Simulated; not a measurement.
# Al2LuSb2, a composed functional: a self-consistent calculation at fixed positions

Program: an electronic-structure code (development build), plane waves with its own PAW datasets. The cell is a known structure type with other elements put in, at an estimated volume. It was generated, and needn't be a real material.

## Input

Lengths are in Å, energies in eV and positions fractional. Keys for the starting density, mixing and convergence are left out.

```yaml
crystal:
  lattice:
    - [4.424849, 0.0, 0.0]
    - [-2.212425, 3.832037, 0.0]
    - [0.0, 0.0, 7.036149]
  atoms:
    - { symbol: Al, position: [0.3333, 0.6667, 0.6415] }
    - { symbol: Al, position: [0.6667, 0.3333, 0.3585] }
    - { symbol: Lu, position: [0.0, 0.0, 0.0] }
    - { symbol: Sb, position: [0.3333, 0.6667, 0.25137] }
    - { symbol: Sb, position: [0.6667, 0.3333, 0.74863] }
kpoints:
  mp_grid: { grid: [3, 3, 2], shift: [0, 0, 0] }
magnetization:
  spin_polarized: false
scf:
  occupations: { method: fermi_dirac }
hamiltonian:
  pseudopotentials: { kind: paw }
  xc:
    exchange: hjs_pbesol
    correlation: pbesol
    exx: { coeff: 0.259, omega: 0.195 }
basis:
  ecutwfc: 420
```

## Result

The hybrid ran on the mesh above. Its free energy and density were then corrected to a 5×5×3 mesh, by adding the change that a PBEsol run showed between the two meshes.

- Free energy: -28569.7022 eV per cell, -5713.9404 eV per atom (its zero depends on the PAW datasets)
- Valence electrons: 61
- k-points at the start of the run: 8
- Spin: not polarised

Electrons near each atom are the smooth valence density's integral over a sphere (radii in Å: Al 1.40, Lu 1.40, Sb 1.40). The spheres may overlap, only waves up to 11 Å⁻¹ are summed, and the values aren't ionic charges.

| Atom | Electrons |
|---|---|
| Al 1 | 2.09 |
| Al 2 | 2.09 |
| Lu 3 | 22.80 |
| Sb 4 | 13.37 |
| Sb 5 | 13.37 |

Long-wave Fourier components of the smooth valence density, as its integral over the cell times exp(-iG·r), in electrons:

| h k l | d, Å | Re | Im |
|---|---|---|---|
| 0 0 1 | 7.036 | 19.9 | 0.00 |
| 1 0 0 | 3.832 | 7.70 | 0.00 |
| 0 1 0 | 3.832 | 7.70 | 0.00 |
| 1 -1 0 | 3.832 | 7.68 | 0.00 |
| 0 0 2 | 3.518 | -1.78 | 0.00 |
| 1 0 1 | 3.365 | 2.85 | 0.00 |
| 1 0 -1 | 3.365 | 34.6 | 0.00 |
| 0 1 1 | 3.365 | 34.6 | 0.00 |
| 0 1 -1 | 3.365 | 2.85 | 0.00 |
| 1 -1 1 | 3.365 | 34.6 | 0.00 |
| 1 -1 -1 | 3.365 | 2.86 | 0.00 |
| 0 1 2 | 2.592 | 23.4 | 0.00 |
| 0 1 -2 | 2.592 | 23.3 | 0.00 |
| 1 0 2 | 2.592 | 23.3 | 0.00 |

This state isn't known to be the ground state.
